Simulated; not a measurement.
# Mo2N4, PBE: a self-consistent calculation at fixed positions

Program: an electronic-structure code (development build), plane waves with its own PAW datasets. The cell is a known structure type with other elements put in, at an estimated volume. It was generated, and needn't be a real material.

## Input

Lengths are in Å, energies in eV and positions fractional. Keys for the starting density, mixing and convergence are left out.

```yaml
crystal:
  lattice:
    - [0.0, 2.634732, 0.0]
    - [3.619564, -1.317366, 0.0]
    - [-0.599258, 1.317366, -5.371126]
  atoms:
    - { symbol: Mo, position: [0.8452, 0.3922, 0.7018] }
    - { symbol: Mo, position: [0.1548, 0.6078, 0.2982] }
    - { symbol: "N", position: [0.1665, 0.2568, 0.9688] }
    - { symbol: "N", position: [0.8785, 0.7432, 0.0312] }
    - { symbol: "N", position: [0.5933, 0.8021, 0.6067] }
    - { symbol: "N", position: [0.3979, 0.1979, 0.3933] }
kpoints:
  mp_grid: { grid: [7, 5, 4], shift: [0.0, 0.5, 0.5] }
magnetization:
  spin_polarized: false
scf:
  occupations: { method: fermi_dirac }
  lower_state_search: "off"
hamiltonian:
  pseudopotentials: { kind: paw }
  xc: pbe
basis:
  ecutwfc: 420
```

## Result

- Free energy: -11444.9839 eV per cell, -1907.4973 eV per atom (its zero depends on the PAW datasets)
- Energy extrapolated to zero smearing: -11444.9564 eV per cell
- Valence electrons: 48
- k-points at the start of the run: 70
- Spin: not polarised

Electrons near each atom are the smooth valence density's integral over a sphere (radii in Å: Mo 1.40, N 1.02). The spheres may overlap, only waves up to 11 Å⁻¹ are summed, and the values aren't ionic charges.

| Atom | Electrons |
|---|---|
| Mo 1 | 13.74 |
| Mo 2 | 13.74 |
| N 3 | 4.89 |
| N 4 | 4.89 |
| N 5 | 5.04 |
| N 6 | 5.04 |

Long-wave Fourier components of the smooth valence density, as its integral over the cell times exp(-iG·r), in electrons:

| h k l | d, Å | Re | Im |
|---|---|---|---|
| 0 0 1 | 5.371 | -5.01 | 0.00 |
| 0 1 0 | 3.597 | -11.9 | 0.00 |
| 0 1 -1 | 3.155 | -5.10 | 0.00 |
| 0 1 1 | 2.846 | 7.64 | 0.00 |
| 0 0 2 | 2.686 | -4.13 | 0.00 |
| 1 0 0 | 2.431 | 5.49 | -0.59 |
| 1 -1 1 | 2.431 | 5.49 | -0.59 |
| 1 0 1 | 2.391 | -5.67 | -0.52 |
| 1 -1 0 | 2.391 | -5.68 | -0.52 |
| 0 1 -2 | 2.276 | 4.25 | 0.00 |
| 1 0 -1 | 2.073 | 12.0 | -0.14 |
| 1 -1 2 | 2.073 | 12.0 | -0.14 |
| 0 1 2 | 2.046 | 8.33 | 0.00 |
| 1 0 2 | 2.000 | 5.11 | -0.45 |

This state isn't known to be the ground state.
